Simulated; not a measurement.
# Mg6Dy2, a composed functional: a self-consistent calculation at fixed positions

Program: an electronic-structure code (development build), plane waves with its own PAW datasets. The cell is strained, with displaced atoms. It was generated, and needn't be a real material.

## Input

Lengths are in Å, energies in eV and positions fractional. Keys for the starting density, mixing and convergence are left out.

```yaml
crystal:
  lattice:
    - [-3.739183, 7.426433, 3.972091]
    - [3.61988, 0.06057, 3.731647]
    - [3.723585, 3.726985, -0.043134]
  atoms:
    - { symbol: Mg, position: [0.273399, 0.728743, 0.481332] }
    - { symbol: Mg, position: [0.719616, 0.249341, 0.478684] }
    - { symbol: Mg, position: [0.088888, 0.387826, 0.324081] }
    - { symbol: Mg, position: [0.614954, 0.827556, 0.330313] }
    - { symbol: Mg, position: [0.312157, 0.03325, 0.829961] }
    - { symbol: Mg, position: [0.844286, 0.600302, 0.752358] }
    - { symbol: Dy, position: [0.971269, 0.045466, 0.00769] }
    - { symbol: Dy, position: [0.486392, 0.479038, 0.00959] }
kpoints:
  mp_grid: { grid: [2, 4, 4], shift: [0.0, 0.0, 0.5] }
magnetization:
  spin_polarized: false
scf:
  occupations: { method: cold, width: 0.0664 }
hamiltonian:
  pseudopotentials: { kind: paw }
  xc: { exchange: r2scan, correlation: pbe }
basis:
  ecutwfc: 500
```

## Result

- Free energy: -32781.3646 eV per cell, -4097.6706 eV per atom (its zero depends on the PAW datasets)
- Energy extrapolated to zero smearing: -32781.3478 eV per cell
- Valence electrons: 100
- k-points at the start of the run: 16
- Spin: not polarised

Electrons near each atom are the smooth valence density's integral over a sphere (radii in Å: Mg 1.40, Dy 1.40). The spheres may overlap, only waves up to 11 Å⁻¹ are summed, and the values aren't ionic charges.

| Atom | Electrons |
|---|---|
| Mg 1 | 8.83 |
| Mg 2 | 8.82 |
| Mg 3 | 8.86 |
| Mg 4 | 8.94 |
| Mg 5 | 8.89 |
| Mg 6 | 8.90 |
| Dy 7 | 17.81 |
| Dy 8 | 17.77 |

Long-wave Fourier components of the smooth valence density, as its integral over the cell times exp(-iG·r), in electrons:

| h k l | d, Å | Re | Im |
|---|---|---|---|
| 1 0 0 | 8.780 | -0.81 | 2.04 |
| 1 0 1 | 4.486 | 1.88 | -1.13 |
| 0 1 0 | 4.485 | -2.61 | -1.46 |
| 0 1 1 | 4.445 | 3.08 | -5.33 |
| 2 0 0 | 4.390 | 10.0 | 5.30 |
| 0 0 1 | 4.366 | 11.0 | -2.83 |
| 1 1 1 | 4.301 | 24.7 | -2.64 |
| 1 -1 0 | 4.208 | 11.3 | 6.46 |
| 1 1 0 | 3.810 | 17.3 | -10.1 |
| 2 0 1 | 3.704 | 12.6 | 6.42 |
| 1 -1 -1 | 3.699 | 13.5 | -5.68 |
| 1 0 -1 | 3.510 | 0.05 | -3.96 |
| 2 1 1 | 3.461 | 4.30 | -4.52 |
| 2 -1 0 | 3.349 | -1.06 | 10.5 |

This state isn't known to be the ground state.
